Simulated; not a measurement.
# NiCl2, PBE: a self-consistent calculation at fixed positions

Program: an electronic-structure code (development build), plane waves with its own PAW datasets. The cell is a known structure type with other elements put in, at an estimated volume. It was generated, and needn't be a real material.

## Input

Lengths are in Å, energies in eV and positions fractional. Keys for the starting density, mixing and convergence are left out.

```yaml
crystal:
  lattice:
    - [3.537399, 0.0, 0.0]
    - [-1.768699, 3.063483, 0.0]
    - [-1.768699, 1.021161, 5.808381]
  atoms:
    - { symbol: Ni, position: [0.0, 0.0, 0.0] }
    - { symbol: Cl, position: [0.255, 0.745, 0.765] }
    - { symbol: Cl, position: [0.745, 0.255, 0.235] }
kpoints:
  mp_grid: { grid: [6, 6, 3], shift: [0.5, 0.5, 0.5] }
magnetization:
  spin_polarized: false
scf:
  occupations: { method: fermi_dirac, width: 0.1002 }
  lower_state_search: "off"
hamiltonian:
  pseudopotentials: { kind: paw }
  xc: pbe
basis:
  ecutwfc: 420
```

## Result

- Free energy: -7999.9041 eV per cell, -2666.6347 eV per atom (its zero depends on the PAW datasets)
- Energy extrapolated to zero smearing: -7999.7900 eV per cell
- Valence electrons: 32
- k-points at the start of the run: 33
- Spin: not polarised

Electrons near each atom are the smooth valence density's integral over a sphere (radii in Å: Ni 1.38, Cl 1.28). The spheres may overlap, only waves up to 11 Å⁻¹ are summed, and the values aren't ionic charges.

| Atom | Electrons |
|---|---|
| Ni 1 | 17.28 |
| Cl 2 | 6.17 |
| Cl 3 | 6.17 |

Long-wave Fourier components of the smooth valence density, as its integral over the cell times exp(-iG·r), in electrons:

| h k l | d, Å | Re | Im |
|---|---|---|---|
| 0 0 1 | 5.808 | 17.5 | 0.00 |
| 0 1 0 | 3.017 | 13.3 | 0.00 |
| 1 0 0 | 3.017 | 13.3 | 0.00 |
| 1 -1 -1 | 3.017 | 13.3 | 0.00 |
| 0 0 2 | 2.904 | 6.87 | 0.00 |
| 0 1 1 | 2.890 | 6.72 | 0.00 |
| 1 0 -1 | 2.890 | 6.72 | 0.00 |
| 1 -1 0 | 2.890 | 6.72 | 0.00 |
| 0 1 -1 | 2.506 | 17.3 | 0.00 |
| 1 0 1 | 2.506 | 17.3 | 0.00 |
| 1 -1 -2 | 2.506 | 17.3 | 0.00 |
| 0 1 2 | 2.301 | 10.9 | 0.00 |
| 1 0 -2 | 2.301 | 10.9 | 0.00 |
| 1 -1 1 | 2.301 | 10.9 | 0.00 |

This state isn't known to be the ground state.
